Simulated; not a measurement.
# BAs, a composed functional: a self-consistent calculation at fixed positions

Program: an electronic-structure code (development build), plane waves with its own PAW datasets. The cell is a known structure type with other elements put in, at an estimated volume, with no exact symmetry. It was generated, and needn't be a real material.

## Input

Lengths are in Å, energies in eV and positions fractional. Keys for the starting density, mixing and convergence are left out.

```yaml
crystal:
  lattice:
    - [0.05453951, 2.39444651, 2.44152786]
    - [2.43344925, 0.02569738, 2.47037098]
    - [2.44017911, 2.43001851, 0.01896751]
  atoms:
    - { symbol: B, position: [0.001328, 0.978915, 0.998054] }
    - { symbol: As, position: [0.544773, 0.472495, 0.511823] }
kpoints:
  mp_grid: { grid: [7, 6, 6], shift: [0.0, 0.5, 0.0] }
magnetization:
  spin_polarized: false
scf:
  occupations: { method: fermi_dirac }
  lower_state_search: "off"
hamiltonian:
  pseudopotentials: { kind: paw }
  xc: { exchange: rpbe, correlation: lyp }
basis:
  ecutwfc: 420
```

## Result

- Free energy: -5016.6370 eV per cell, -2508.3185 eV per atom (its zero depends on the PAW datasets)
- Energy extrapolated to zero smearing: -5016.6239 eV per cell
- Valence electrons: 18
- k-points at the start of the run: 126
- Spin: not polarised

Electrons near each atom are the smooth valence density's integral over a sphere (radii in Å: B 1.15, As 1.40). The spheres may overlap, only waves up to 11 Å⁻¹ are summed, and the values aren't ionic charges.

| Atom | Electrons |
|---|---|
| B 1 | 2.51 |
| As 2 | 14.02 |

Long-wave Fourier components of the smooth valence density, as its integral over the cell times exp(-iG·r), in electrons:

| h k l | d, Å | Re | Im |
|---|---|---|---|
| 1 1 1 | 2.830 | -8.27 | 1.94 |
| 0 0 1 | 2.801 | -8.35 | 0.73 |
| 0 1 0 | 2.790 | -8.23 | -1.49 |
| 1 0 0 | 2.746 | -7.91 | 2.63 |
| 1 1 0 | 2.446 | 9.43 | -0.81 |
| 0 1 1 | 2.409 | 9.30 | 0.96 |
| 1 0 1 | 2.399 | 8.76 | -2.93 |
| 1 2 1 | 1.734 | 6.28 | 0.00 |
| 1 1 2 | 1.722 | 6.01 | -1.50 |
| 0 1 -1 | 1.716 | 6.00 | 1.49 |
| 2 1 1 | 1.709 | 5.54 | -2.65 |
| 1 0 -1 | 1.700 | 6.01 | -1.23 |
| 1 -1 0 | 1.678 | 5.41 | -2.59 |
| 2 2 1 | 1.480 | -4.78 | 1.47 |

This state isn't known to be the ground state.
